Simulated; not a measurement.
# S4Rb4Mn2Se, a composed functional: a self-consistent calculation at fixed positions

Program: an electronic-structure code (development build), plane waves with its own PAW datasets. The cell is a crystal's, with a point defect. It was generated, and needn't be a real material.

## Input

Lengths are in Å, energies in eV and positions fractional. Keys for the starting density, mixing and convergence are left out.

```yaml
crystal:
  lattice:
    - [-0.021803, -0.033027, 6.590934]
    - [7.496359, 0.050128, -0.024657]
    - [3.805343, 6.965198, -3.342265]
  atoms:
    - { symbol: S, position: [0.902605, 0.288236, 0.800476] }
    - { symbol: S, position: [0.101853, 0.706007, 0.205735] }
    - { symbol: S, position: [0.600833, 0.084747, 0.201425] }
    - { symbol: S, position: [0.403013, 0.914233, 0.80147] }
    - { symbol: Rb, position: [0.148458, 0.191406, 0.30461] }
    - { symbol: Rb, position: [0.851318, 0.800153, 0.705626] }
    - { symbol: Rb, position: [0.34855, 0.496434, 0.697497] }
    - { symbol: Rb, position: [0.64233, 0.508973, 0.292312] }
    - { symbol: Mn, position: [0.253594, 0.994938, 0.003871] }
    - { symbol: Mn, position: [0.75002, 0.003526, 0.001133] }
    - { symbol: Se, position: [0.865868, 0.894725, 0.331977] }
kpoints:
  mp_grid: { grid: [3, 3, 3], shift: [0.0, 0.0, 0.0] }
magnetization:
  spin_polarized: false
scf:
  occupations: { method: fermi_dirac }
  lower_state_search: "off"
hamiltonian:
  pseudopotentials: { kind: paw }
  xc: { exchange: { slater: 0.62, rpw86: 0.38 }, correlation: pbe }
basis:
  ecutwfc: 420
```

## Result

- Free energy: -29405.6864 eV per cell, -2673.2442 eV per atom (its zero depends on the PAW datasets)
- Energy extrapolated to zero smearing: -29405.4131 eV per cell
- Valence electrons: 106
- k-points at the start of the run: 14
- Spin: not polarised

Electrons near each atom are the smooth valence density's integral over a sphere (radii in Å: S 1.32, Rb 1.40, Mn 1.40, Se 1.40). The spheres may overlap, only waves up to 11 Å⁻¹ are summed, and the values aren't ionic charges.

| Atom | Electrons |
|---|---|
| S 1 | 5.12 |
| S 2 | 5.14 |
| S 3 | 5.90 |
| S 4 | 5.13 |
| Rb 5 | 7.48 |
| Rb 6 | 7.46 |
| Rb 7 | 7.44 |
| Rb 8 | 7.44 |
| Mn 9 | 14.04 |
| Mn 10 | 14.26 |
| Se 11 | 15.79 |

Long-wave Fourier components of the smooth valence density, as its integral over the cell times exp(-iG·r), in electrons:

| h k l | d, Å | Re | Im |
|---|---|---|---|
| 0 0 1 | 6.923 | 17.9 | -13.2 |
| 0 1 1 | 6.629 | 26.4 | -14.5 |
| 0 1 0 | 6.555 | 35.4 | 9.55 |
| 1 0 -1 | 5.974 | -14.1 | 3.48 |
| 1 0 0 | 5.928 | 9.23 | 10.3 |
| 1 -1 -1 | 4.965 | -9.85 | 10.7 |
| 1 1 0 | 4.934 | 1.14 | 13.4 |
| 1 -1 -2 | 4.066 | -8.97 | -12.0 |
| 1 1 1 | 4.020 | 6.63 | -7.70 |
| 1 1 -1 | 4.015 | -6.95 | -5.11 |
| 1 -1 0 | 4.004 | 15.7 | 2.54 |
| 0 1 2 | 3.954 | 22.0 | 4.27 |
| 0 1 -1 | 3.907 | 21.4 | 5.36 |
| 1 0 -2 | 3.798 | 3.63 | -12.7 |

This state isn't known to be the ground state.
